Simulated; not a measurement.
# TmC2, PBE: a self-consistent calculation at fixed positions

Program: an electronic-structure code (development build), plane waves with its own PAW datasets. The cell is a known structure type with other elements put in, at an estimated volume. It was generated, and needn't be a real material.

## Input

Lengths are in Å, energies in eV and positions fractional. Keys for the starting density, mixing and convergence are left out.

```yaml
crystal:
  lattice:
    - [0.0, 2.61951986, 2.61951986]
    - [2.61951986, 0.0, 2.61951986]
    - [2.61951986, 2.61951986, 0.0]
  atoms:
    - { symbol: Tm, position: [0.0, 0.0, 0.0], spin: 2, spin_axis: [1.0, 0.0, 0.0] }
    - { symbol: C, position: [0.25, 0.25, 0.25] }
    - { symbol: C, position: [0.75, 0.75, 0.75] }
kpoints:
  mp_grid: { grid: [6, 6, 6], shift: [0.0, 0.0, 0.0] }
magnetization:
  noncollinear: true
  spin_orbit: false
  spin_spiral: { q: [0.333333, 0.0, 0.0] }
scf:
  occupations: { method: fermi_dirac }
hamiltonian:
  pseudopotentials: { kind: paw }
  xc: pbe
basis:
  ecutwfc: 420
```

## Result

- Free energy: -13408.4950 eV per cell, -4469.4983 eV per atom (its zero depends on the PAW datasets)
- Energy extrapolated to zero smearing: -13408.4079 eV per cell
- Valence electrons: 31
- k-points at the start of the run: 32
- Spin: spinor wavefunctions

Electrons near each atom are the smooth valence density's integral over a sphere (radii in Å: Tm 1.40, C 1.06). The spheres may overlap, only waves up to 11 Å⁻¹ are summed, and the values aren't ionic charges. The spin moments are the program's own, under a smooth weight round each atom that overlaps its neighbours', so an atom can show some of a neighbour's spin and they needn't add up to the total. Each is in the spiral's frame at its atom.

| Atom | Electrons | Spin moment (x, y, z), μB |
|---|---|---|
| Tm 1 | 21.71 | 1.11, 0.00, 0.00 |
| C 2 | 3.57 | 0.00, 0.00, 0.00 |
| C 3 | 3.57 | 0.00, 0.00, 0.00 |

Long-wave Fourier components of the smooth valence density, as its integral over the cell times exp(-iG·r), in electrons:

| h k l | d, Å | Re | Im |
|---|---|---|---|
| 0 0 1 | 3.025 | 15.8 | 0.00 |
| 0 1 0 | 3.025 | 15.8 | 0.00 |
| 1 0 0 | 3.025 | 15.8 | 0.00 |
| 1 1 1 | 3.025 | 15.8 | 0.00 |
| 0 1 1 | 2.619 | 10.5 | 0.00 |
| 1 0 1 | 2.619 | 10.5 | 0.00 |
| 1 1 0 | 2.619 | 10.5 | 0.00 |
| 1 2 1 | 1.852 | 12.4 | 0.00 |
| 2 1 1 | 1.852 | 12.4 | 0.00 |
| 0 1 -1 | 1.852 | 12.4 | 0.00 |
| 1 0 -1 | 1.852 | 12.4 | 0.00 |
| 1 1 2 | 1.852 | 12.4 | 0.00 |
| 1 -1 0 | 1.852 | 12.4 | 0.00 |
| 0 1 2 | 1.580 | 8.62 | 0.00 |

This state isn't known to be the ground state. An open f shell has many self-consistent states, and a run often ends in a higher one.
